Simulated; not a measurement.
# Ca4O4, PBE: a self-consistent calculation at fixed positions

Program: an electronic-structure code (development build), plane waves with its own PAW datasets. The cell is strained, with displaced atoms. It was generated, and needn't be a real material.

## Input

Lengths are in Å, energies in eV and positions fractional. Keys for the starting density, mixing and convergence are left out.

```yaml
crystal:
  lattice:
    - [-2.470918, 0.046316, 2.504043]
    - [2.474653, -4.894295, 2.415146]
    - [2.422833, 4.935108, 2.548591]
  atoms:
    - { symbol: Ca, position: [0.004236, 0.000496, 0.990149] }
    - { symbol: Ca, position: [0.009662, 0.481263, 0.470517] }
    - { symbol: Ca, position: [0.484638, 0.989374, 0.454301] }
    - { symbol: Ca, position: [0.479224, 0.560661, 0.03379] }
    - { symbol: O, position: [0.998929, 0.263332, 0.756778] }
    - { symbol: O, position: [0.066434, 0.735369, 0.248723] }
    - { symbol: O, position: [0.563476, 0.32371, 0.283349] }
    - { symbol: O, position: [0.483709, 0.798732, 0.738603] }
kpoints:
  mp_grid: { grid: [5, 3, 3], shift: [0.0, 0.0, 0.5] }
magnetization:
  spin_polarized: false
scf:
  occupations: { method: fermi_dirac, width: 0.0109 }
  lower_state_search: "off"
hamiltonian:
  pseudopotentials: { kind: paw }
  xc: pbe
basis:
  ecutwfc: 420
```

## Result

- Free energy: -9548.1841 eV per cell, -1193.5230 eV per atom (its zero depends on the PAW datasets)
- Energy extrapolated to zero smearing: -9548.1841 eV per cell
- Valence electrons: 64
- k-points at the start of the run: 23
- Spin: not polarised

Electrons near each atom are the smooth valence density's integral over a sphere (radii in Å: Ca 1.40, O 0.95). The spheres may overlap, only waves up to 11 Å⁻¹ are summed, and the values aren't ionic charges.

| Atom | Electrons |
|---|---|
| Ca 1 | 8.55 |
| Ca 2 | 8.86 |
| Ca 3 | 8.61 |
| Ca 4 | 8.80 |
| O 5 | 5.55 |
| O 6 | 5.74 |
| O 7 | 5.69 |
| O 8 | 5.60 |

Long-wave Fourier components of the smooth valence density, as its integral over the cell times exp(-iG·r), in electrons:

| h k l | d, Å | Re | Im |
|---|---|---|---|
| 0 0 1 | 5.717 | -1.09 | -4.72 |
| 0 1 0 | 5.656 | -1.32 | 2.82 |
| 0 1 -1 | 4.913 | -0.30 | -1.84 |
| 1 0 0 | 3.517 | 0.05 | -2.58 |
| 0 1 1 | 3.486 | 2.39 | 7.83 |
| 1 0 1 | 3.031 | 1.37 | 1.70 |
| 1 -1 0 | 2.993 | -4.91 | 3.60 |
| 1 1 0 | 2.980 | 3.63 | -4.47 |
| 0 1 -2 | 2.978 | -2.08 | -1.85 |
| 1 0 -1 | 2.961 | 1.44 | -2.36 |
| 0 2 -1 | 2.952 | 0.44 | -2.68 |
| 1 -1 1 | 2.896 | 4.63 | 4.12 |
| 0 0 2 | 2.859 | 2.68 | 4.85 |
| 0 2 0 | 2.828 | 4.96 | 4.22 |

This state isn't known to be the ground state.
